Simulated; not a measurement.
# Ru2LuB2, PBE: a self-consistent calculation at fixed positions

Program: an electronic-structure code (development build), plane waves with its own PAW datasets. The cell is a known structure type with other elements put in, then strained and with its atoms displaced. It was generated, and needn't be a real material.

## Input

Lengths are in Å, energies in eV and positions fractional. Keys for the starting density, mixing and convergence are left out.

```yaml
crystal:
  lattice:
    - [0.015669, 3.609679, 0.01593]
    - [3.500684, 0.015669, 0.098795]
    - [1.627051, 1.791531, -4.610485]
  atoms:
    - { symbol: Ru, position: [0.73411, 0.254092, 0.508133] }
    - { symbol: Ru, position: [0.250091, 0.747756, 0.49893] }
    - { symbol: Lu, position: [0.985353, 0.022287, 0.000223] }
    - { symbol: B, position: [0.38272, 0.395145, 0.234626] }
    - { symbol: B, position: [0.65632, 0.60992, 0.742424] }
kpoints:
  mp_grid: { grid: [5, 5, 4], shift: [0.5, 0.5, 0.0] }
magnetization:
  spin_polarized: false
scf:
  occupations: { method: fermi_dirac }
  lower_state_search: "off"
hamiltonian:
  pseudopotentials: { kind: paw }
  xc: pbe
basis:
  ecutwfc: 420
```

## Result

- Free energy: -26802.5805 eV per cell, -5360.5161 eV per atom (its zero depends on the PAW datasets)
- Energy extrapolated to zero smearing: -26802.5213 eV per cell
- Valence electrons: 63
- k-points at the start of the run: 51
- Spin: not polarised

Electrons near each atom are the smooth valence density's integral over a sphere (radii in Å: Ru 1.40, Lu 1.40, B 1.15). The spheres may overlap, only waves up to 11 Å⁻¹ are summed, and the values aren't ionic charges.

| Atom | Electrons |
|---|---|
| Ru 1 | 16.05 |
| Ru 2 | 16.02 |
| Lu 3 | 23.14 |
| B 4 | 3.11 |
| B 5 | 3.35 |

Long-wave Fourier components of the smooth valence density, as its integral over the cell times exp(-iG·r), in electrons:

| h k l | d, Å | Re | Im |
|---|---|---|---|
| 0 0 1 | 4.662 | -4.63 | 0.56 |
| 1 0 0 | 3.376 | 15.1 | 1.92 |
| 1 0 1 | 3.356 | 16.1 | 1.81 |
| 0 1 0 | 3.336 | 15.1 | -2.52 |
| 0 1 1 | 3.215 | 16.8 | -2.69 |
| 1 1 1 | 2.522 | 1.28 | -1.26 |
| 1 -1 0 | 2.501 | 0.91 | 2.39 |
| 0 1 -1 | 2.391 | 15.6 | -2.12 |
| 1 0 -1 | 2.365 | 17.0 | 1.18 |
| 1 0 2 | 2.345 | 15.6 | 1.31 |
| 0 0 2 | 2.331 | 27.1 | -0.96 |
| 1 1 0 | 2.263 | 28.1 | -0.08 |
| 0 1 2 | 2.261 | 14.0 | -1.79 |
| 1 -1 1 | 2.236 | 27.6 | 3.65 |

This state isn't known to be the ground state.
